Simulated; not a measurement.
# Mo16P16, revPBE: a self-consistent calculation at fixed positions

Program: an electronic-structure code (development build), plane waves with its own PAW datasets. The cell is strained, with displaced atoms. It was generated, and needn't be a real material.

## Input

Lengths are in Å, energies in eV and positions fractional. Keys for the starting density, mixing and convergence are left out.

```yaml
crystal:
  lattice:
    - [6.278447, 0.007784, -0.083886]
    - [-3.132482, 5.389397, 0.047448]
    - [-0.166106, 0.012586, 12.223419]
  atoms:
    - { symbol: Mo, position: [0.992404, 0.000116, 0.00907] }
    - { symbol: Mo, position: [0.013119, 0.011979, 0.248684] }
    - { symbol: Mo, position: [0.017304, 0.011089, 0.496977] }
    - { symbol: Mo, position: [0.001629, 0.011092, 0.746357] }
    - { symbol: Mo, position: [0.01258, 0.503938, 0.497197] }
    - { symbol: Mo, position: [0.010836, 0.512771, 0.749039] }
    - { symbol: Mo, position: [0.006366, 0.514163, 0.996546] }
    - { symbol: Mo, position: [0.029276, 0.51493, 0.241159] }
    - { symbol: Mo, position: [0.504753, 0.998498, 0.008571] }
    - { symbol: Mo, position: [0.496417, 0.99593, 0.24702] }
    - { symbol: Mo, position: [0.504465, 0.007502, 0.509108] }
    - { symbol: Mo, position: [0.509404, 0.999885, 0.751325] }
    - { symbol: Mo, position: [0.495428, 0.498027, 0.505595] }
    - { symbol: Mo, position: [0.507387, 0.50324, 0.75469] }
    - { symbol: Mo, position: [0.479894, 0.475427, 0.99914] }
    - { symbol: Mo, position: [0.50065, 0.483055, 0.249565] }
    - { symbol: P, position: [0.161108, 0.327549, 0.378514] }
    - { symbol: P, position: [0.173495, 0.351272, 0.625345] }
    - { symbol: P, position: [0.178313, 0.343771, 0.872397] }
    - { symbol: P, position: [0.167003, 0.338449, 0.125331] }
    - { symbol: P, position: [0.17867, 0.825883, 0.868013] }
    - { symbol: P, position: [0.170487, 0.832331, 0.118776] }
    - { symbol: P, position: [0.173636, 0.836322, 0.367433] }
    - { symbol: P, position: [0.176594, 0.843572, 0.631639] }
    - { symbol: P, position: [0.681603, 0.342351, 0.376162] }
    - { symbol: P, position: [0.670173, 0.329943, 0.620379] }
    - { symbol: P, position: [0.663511, 0.318634, 0.880781] }
    - { symbol: P, position: [0.658063, 0.324275, 0.128634] }
    - { symbol: P, position: [0.654909, 0.818774, 0.876199] }
    - { symbol: P, position: [0.654798, 0.813351, 0.123468] }
    - { symbol: P, position: [0.667084, 0.841533, 0.376736] }
    - { symbol: P, position: [0.681471, 0.839931, 0.62214] }
kpoints:
  mp_grid: { grid: [4, 4, 2], shift: [0.5, 0.0, 0.5] }
magnetization:
  spin_polarized: false
scf:
  occupations: { method: fermi_dirac }
  lower_state_search: "off"
hamiltonian:
  pseudopotentials: { kind: paw }
  xc: revpbe
basis:
  ecutwfc: 420
```

## Result

- Free energy: -91516.3041 eV per cell, -2859.8845 eV per atom (its zero depends on the PAW datasets)
- Energy extrapolated to zero smearing: -91516.0891 eV per cell
- Valence electrons: 304
- k-points at the start of the run: 16
- Spin: not polarised

Electrons near each atom are the smooth valence density's integral over a sphere (radii in Å: Mo 1.40, P 1.39). The spheres may overlap, only waves up to 11 Å⁻¹ are summed, and the values aren't ionic charges.

| Atom | Electrons |
|---|---|
| Mo 1 | 13.27 |
| Mo 2 | 13.32 |
| Mo 3 | 13.34 |
| Mo 4 | 13.30 |
| Mo 5 | 13.38 |
| Mo 6 | 13.45 |
| Mo 7 | 13.38 |
| Mo 8 | 13.42 |
| Mo 9 | 13.48 |
| Mo 10 | 13.42 |
| Mo 11 | 13.40 |
| Mo 12 | 13.44 |
| Mo 13 | 13.36 |
| Mo 14 | 13.35 |
| Mo 15 | 13.47 |
| Mo 16 | 13.36 |
| P 17 | 5.74 |
| P 18 | 5.71 |
| P 19 | 5.67 |
| P 20 | 5.87 |
| P 21 | 5.59 |
| P 22 | 5.91 |
| P 23 | 5.60 |
| P 24 | 5.67 |
| P 25 | 5.42 |
| P 26 | 5.66 |
| P 27 | 5.58 |
| P 28 | 5.68 |
| P 29 | 5.55 |
| P 30 | 5.62 |
| P 31 | 5.35 |
| P 32 | 5.65 |

Long-wave Fourier components of the smooth valence density, as its integral over the cell times exp(-iG·r), in electrons:

| h k l | d, Å | Re | Im |
|---|---|---|---|
| 0 0 1 | 12.220 | 1.30 | -0.27 |
| 0 0 2 | 6.110 | -0.14 | -5.23 |
| 1 0 0 | 5.431 | -1.18 | -6.75 |
| 1 -1 0 | 5.419 | -1.10 | 1.58 |
| 0 1 0 | 5.393 | -0.24 | -1.93 |
| 1 0 -1 | 5.005 | 1.73 | 1.42 |
| 1 -1 -1 | 4.999 | 0.52 | 0.47 |
| 0 1 1 | 4.938 | -2.38 | -0.13 |
| 0 1 -1 | 4.930 | 0.34 | 2.57 |
| 1 0 1 | 4.923 | -3.91 | -0.94 |
| 1 -1 1 | 4.910 | -2.15 | -0.85 |
| 1 0 -2 | 4.105 | -0.12 | 0.14 |
| 1 -1 -2 | 4.104 | 0.42 | -0.83 |
| 0 0 3 | 4.073 | -2.85 | -1.15 |

This state isn't known to be the ground state.
